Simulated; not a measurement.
# Pr3InF, PBE +U with spin-orbit coupling: a self-consistent calculation at fixed positions

Program: an electronic-structure code (development build), plane waves with its own PAW datasets. The cell is a known structure type with other elements put in, at an estimated volume. It was generated, and needn't be a real material.

## Input

Lengths are in Å, energies in eV and positions fractional. Keys for the starting density, mixing and convergence are left out.

```yaml
crystal:
  lattice:
    - [4.960242, 0.0, 0.0]
    - [0.0, 4.960242, 0.0]
    - [0.0, 0.0, 4.960242]
  atoms:
    - { symbol: Pr, position: [0.0, 0.5, 0.5] }
    - { symbol: Pr, position: [0.5, 0.0, 0.5] }
    - { symbol: Pr, position: [0.5, 0.5, 0.0] }
    - { symbol: In, position: [0.0, 0.0, 0.0] }
    - { symbol: F, position: [0.5, 0.5, 0.5] }
kpoints:
  mp_grid: { grid: [4, 4, 4], shift: [0.5, 0.5, 0.5] }
magnetization:
  noncollinear: true
  spin_orbit: true
scf:
  occupations: { method: methfessel_paxton, width: 0.0231 }
hamiltonian:
  pseudopotentials: { kind: paw_fr }
  xc: pbe
  hubbard:
    projectors: all-electron-ortho-atomic
    sites: [{ species: Pr, l: f, u: 4.86, j: 0.68 }]
basis:
  ecutwfc: 420
```

## Result

- Free energy: -27229.0839 eV per cell, -5445.8168 eV per atom (its zero depends on the PAW datasets)
- Energy extrapolated to zero smearing: -27229.0840 eV per cell
- Valence electrons: 59
- k-points at the start of the run: 4
- Spin: spinor wavefunctions, with every site's spin moment under 0.01 μB

Electrons near each atom are the smooth valence density's integral over a sphere (radii in Å: Pr 1.40, In 1.40, F 0.96). The spheres may overlap, only waves up to 11 Å⁻¹ are summed, and the values aren't ionic charges.

| Atom | Electrons |
|---|---|
| Pr 1 | 10.51 |
| Pr 2 | 10.51 |
| Pr 3 | 10.51 |
| In 4 | 11.48 |
| F 5 | 6.77 |

Eigenvalues of the Hubbard occupation matrices (spin and orbital together):

- Pr 1 4f: 0.01 0.01 0.01 0.01 0.01 0.01 0.01 0.01 0.02 0.02 0.02 0.02 0.99 0.99
- Pr 2 4f: 0.01 0.01 0.01 0.01 0.01 0.01 0.01 0.01 0.02 0.02 0.02 0.02 0.99 0.99
- Pr 3 4f: 0.01 0.01 0.01 0.01 0.01 0.01 0.01 0.01 0.02 0.02 0.02 0.02 0.99 0.99

Long-wave Fourier components of the smooth valence density, as its integral over the cell times exp(-iG·r), in electrons:

| h k l | d, Å | Re | Im |
|---|---|---|---|
| 0 0 1 | 4.960 | -4.90 | 0.00 |
| 0 1 0 | 4.960 | -4.90 | 0.00 |
| 1 0 0 | 4.960 | -4.90 | 0.00 |
| 0 1 1 | 3.507 | 7.42 | 0.00 |
| 0 1 -1 | 3.507 | 7.42 | 0.00 |
| 1 0 1 | 3.507 | 7.42 | 0.00 |
| 1 0 -1 | 3.507 | 7.42 | 0.00 |
| 1 1 0 | 3.507 | 7.42 | 0.00 |
| 1 -1 0 | 3.507 | 7.42 | 0.00 |
| 1 1 1 | 2.864 | 17.5 | 0.00 |
| 1 1 -1 | 2.864 | 17.5 | 0.00 |
| 1 -1 1 | 2.864 | 17.5 | 0.00 |
| 1 -1 -1 | 2.864 | 17.5 | 0.00 |
| 0 0 2 | 2.480 | 23.1 | 0.00 |

A later search on this cell and these settings reached a state 1077 meV per atom lower, so the state above isn't the ground state. An open f shell has many self-consistent states, and a run often ends in a higher one.
